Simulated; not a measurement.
# Mn2WSnZr4P4, RPBE: a self-consistent calculation at fixed positions

Program: an electronic-structure code (development build), plane waves with its own PAW datasets. The cell is a stack of two films. It was generated, and needn't be a real material.

## Input

Lengths are in Å, energies in eV and positions fractional. Keys for the starting density, mixing and convergence are left out.

```yaml
crystal:
  lattice:
    - [4.018425, -0.003337, -0.011516]
    - [-2.006323, -3.496564, -0.022285]
    - [-0.04329, 0.121726, 15.27152]
  atoms:
    - { symbol: Mn, position: [0.63618, 0.316257, 0.246299] }
    - { symbol: Mn, position: [0.006754, 0.042723, 0.100157] }
    - { symbol: W, position: [0.379527, 0.701101, 0.173985] }
    - { symbol: Sn, position: [0.653337, 0.372009, 0.042054] }
    - { symbol: Zr, position: [0.970782, 0.311708, 0.43156] }
    - { symbol: Zr, position: [0.298544, 0.994832, 0.593773] }
    - { symbol: Zr, position: [0.609396, 0.65047, 0.756523] }
    - { symbol: Zr, position: [0.954578, 0.276843, 0.918396] }
    - { symbol: P, position: [0.245538, 0.9531, 0.349561] }
    - { symbol: P, position: [0.544564, 0.604647, 0.517785] }
    - { symbol: P, position: [0.938343, 0.3156, 0.668397] }
    - { symbol: P, position: [0.302383, 0.987113, 0.839765] }
kpoints:
  mp_grid: { grid: [5, 5, 2], shift: [0.0, 0.5, 0.5] }
magnetization:
  spin_polarized: false
scf:
  occupations: { method: fermi_dirac }
  lower_state_search: "off"
hamiltonian:
  pseudopotentials: { kind: paw }
  xc: rpbe
basis:
  ecutwfc: 420
```

## Result

- Free energy: -44037.8034 eV per cell, -3669.8170 eV per atom (its zero depends on the PAW datasets)
- Energy extrapolated to zero smearing: -44037.6409 eV per cell
- Valence electrons: 126
- k-points at the start of the run: 25
- Spin: not polarised

Electrons near each atom are the smooth valence density's integral over a sphere (radii in Å: Mn 1.40, W 1.40, Sn 1.40, Zr 1.40, P 1.39). The spheres may overlap, only waves up to 11 Å⁻¹ are summed, and the values aren't ionic charges.

| Atom | Electrons |
|---|---|
| Mn 1 | 14.75 |
| Mn 2 | 15.02 |
| W 3 | 12.44 |
| Sn 4 | 12.80 |
| Zr 5 | 10.19 |
| Zr 6 | 10.32 |
| Zr 7 | 10.14 |
| Zr 8 | 10.31 |
| P 9 | 4.74 |
| P 10 | 4.99 |
| P 11 | 4.89 |
| P 12 | 4.90 |

Long-wave Fourier components of the smooth valence density, as its integral over the cell times exp(-iG·r), in electrons:

| h k l | d, Å | Re | Im |
|---|---|---|---|
| 0 0 1 | 15.270 | 14.7 | -15.3 |
| 0 0 2 | 7.635 | -1.36 | -19.2 |
| 0 0 3 | 5.090 | -9.42 | -5.28 |
| 0 0 4 | 3.817 | -1.29 | -0.62 |
| 0 1 0 | 3.498 | -1.57 | -19.3 |
| 1 0 0 | 3.487 | -2.33 | 7.66 |
| 1 -1 0 | 3.482 | -2.62 | -3.65 |
| 0 1 -1 | 3.421 | 8.78 | -7.55 |
| 1 0 -1 | 3.409 | -0.01 | 7.21 |
| 0 1 1 | 3.398 | -10.2 | -4.65 |
| 1 -1 1 | 3.397 | 2.19 | 6.46 |
| 1 -1 -1 | 3.393 | 11.3 | -5.04 |
| 1 0 1 | 3.390 | 6.08 | 12.1 |
| 0 1 -2 | 3.200 | -2.22 | -1.90 |

This state isn't known to be the ground state.
